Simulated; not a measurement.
# O3TiLa, a composed functional: a self-consistent calculation at fixed positions

Program: an electronic-structure code (development build), plane waves with its own PAW datasets. The cell matches entry 4124868 of the Crystallography Open Database, at 1.020 times its volume per atom.

## Input

Lengths are in Å, energies in eV and positions fractional. Keys for the starting density, mixing and convergence are left out.

```yaml
crystal:
  lattice:
    - [3.945874, 0.0, 0.0]
    - [0.0, 3.945874, 0.0]
    - [0.0, 0.0, 3.945874]
  atoms:
    - { symbol: O, position: [0.5, 0.5, 0.0] }
    - { symbol: O, position: [0.0, 0.5, 0.5] }
    - { symbol: O, position: [0.5, 0.0, 0.5] }
    - { symbol: Ti, position: [0.5, 0.5, 0.5], spin: 1.0 }
    - { symbol: La, position: [0.0, 0.0, 0.0] }
kpoints:
  mp_grid: { grid: [3, 3, 3], shift: [0, 0, 0] }
magnetization:
  spin_polarized: true
scf:
  occupations: { method: fermi_dirac }
hamiltonian:
  pseudopotentials: { kind: paw }
  xc:
    exchange: hjs_pbesol
    correlation: pbesol
    exx: { coeff: 0.22, omega: 0.218 }
basis:
  ecutwfc: 420
```

## Result

The hybrid ran on the mesh above. Its free energy and density were then corrected to a 5×5×5 mesh, by adding the change that a PBEsol run showed between the two meshes.

- Free energy: -10362.1540 eV per cell, -2072.4308 eV per atom (its zero depends on the PAW datasets)
- Valence electrons: 41
- k-points at the start of the run: 4
- Spin: collinear
- Total spin moment of the cell: about -0.1 μB

Electrons near each atom are the smooth valence density's integral over a sphere (radii in Å: O 0.95, Ti 1.40, La 1.40). The spheres may overlap, only waves up to 11 Å⁻¹ are summed, and the values aren't ionic charges. The spin moments are the program's own, from other spheres that don't overlap.

| Atom | Electrons | Spin moment, μB |
|---|---|---|
| O 1 | 5.75 | 0.00 |
| O 2 | 5.75 | 0.00 |
| O 3 | 5.75 | 0.00 |
| Ti 4 | 12.05 | -0.05 |
| La 5 | 8.05 | -0.01 |

Long-wave Fourier components of the smooth valence density, as the integral over the cell of the density times exp(-iG·r), in electrons:

| h k l | d, Å | Re | Im |
|---|---|---|---|
| 0 0 1 | 3.946 | -8.03 | 0.00 |
| 0 1 0 | 3.946 | -8.03 | 0.00 |
| 1 0 0 | 3.946 | -8.03 | 0.00 |
| 0 1 1 | 2.790 | 5.98 | 0.00 |
| 0 1 -1 | 2.790 | 5.98 | 0.00 |
| 1 0 1 | 2.790 | 5.98 | 0.00 |
| 1 0 -1 | 2.790 | 5.98 | 0.00 |
| 1 1 0 | 2.790 | 5.98 | 0.00 |
| 1 -1 0 | 2.790 | 5.98 | 0.00 |
| 1 1 1 | 2.278 | 7.34 | 0.00 |
| 1 1 -1 | 2.278 | 7.34 | 0.00 |
| 1 -1 1 | 2.278 | 7.34 | 0.00 |
| 1 -1 -1 | 2.278 | 7.34 | 0.00 |
| 0 0 2 | 1.973 | 14.9 | 0.00 |

This state isn't known to be the ground state. The atoms' spin moments are those before the correction to the finer mesh. A hybrid can settle in a wrong state on a partly filled d or f shell, so these values are doubtful.
